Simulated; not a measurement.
# Y2Br2Cl2, r2SCAN: a self-consistent calculation at fixed positions

Program: an electronic-structure code (development build), plane waves with its own PAW datasets. The cell is a known structure type with other elements put in, at an estimated volume. It was generated, and needn't be a real material.

## Input

Lengths are in Å, energies in eV and positions fractional. Keys for the starting density, mixing and convergence are left out.

```yaml
crystal:
  lattice:
    - [4.42079, 0.0, 0.0]
    - [0.0, 4.42079, 0.0]
    - [0.0, 0.0, 7.472188]
  atoms:
    - { symbol: "Y", position: [0.0, 0.5, 0.18] }
    - { symbol: "Y", position: [0.5, 0.0, 0.82] }
    - { symbol: Br, position: [0.0, 0.0, 0.0] }
    - { symbol: Br, position: [0.5, 0.5, 0.0] }
    - { symbol: Cl, position: [0.0, 0.5, 0.64] }
    - { symbol: Cl, position: [0.5, 0.0, 0.36] }
kpoints:
  mp_grid: { grid: [4, 4, 3], shift: [0.0, 0.0, 0.5] }
magnetization:
  spin_polarized: false
scf:
  occupations: { method: gaussian, width: 0.0515 }
  lower_state_search: "off"
hamiltonian:
  pseudopotentials: { kind: paw }
  xc: r2scan
basis:
  ecutwfc: 500
```

## Result

- Free energy: -15478.8391 eV per cell, -2579.8065 eV per atom (its zero depends on the PAW datasets)
- Energy extrapolated to zero smearing: -15478.8319 eV per cell
- Valence electrons: 50
- k-points at the start of the run: 12
- Spin: not polarised

Electrons near each atom are the smooth valence density's integral over a sphere (radii in Å: Y 1.40, Br 1.40, Cl 1.28). The spheres may overlap, only waves up to 11 Å⁻¹ are summed, and the values aren't ionic charges.

| Atom | Electrons |
|---|---|
| Y 1 | 9.13 |
| Y 2 | 9.13 |
| Br 3 | 6.58 |
| Br 4 | 6.58 |
| Cl 5 | 6.18 |
| Cl 6 | 6.18 |

Long-wave Fourier components of the smooth valence density, as its integral over the cell times exp(-iG·r), in electrons:

| h k l | d, Å | Re | Im |
|---|---|---|---|
| 0 0 1 | 7.472 | 12.1 | 0.00 |
| 0 1 1 | 3.805 | 0.00 | 4.75 |
| 0 1 -1 | 3.805 | 0.00 | -4.75 |
| 1 0 1 | 3.805 | 0.00 | -4.75 |
| 1 0 -1 | 3.805 | 0.00 | 4.75 |
| 0 0 2 | 3.736 | -1.85 | 0.00 |
| 1 1 0 | 3.126 | -12.3 | 0.00 |
| 1 -1 0 | 3.126 | -12.3 | 0.00 |
| 1 1 1 | 2.884 | 5.22 | 0.00 |
| 1 1 -1 | 2.884 | 5.22 | 0.00 |
| 1 -1 1 | 2.884 | 5.22 | 0.00 |
| 1 -1 -1 | 2.884 | 5.22 | 0.00 |
| 0 1 2 | 2.853 | 0.00 | 14.3 |
| 0 1 -2 | 2.853 | 0.00 | -14.3 |

This state isn't known to be the ground state.
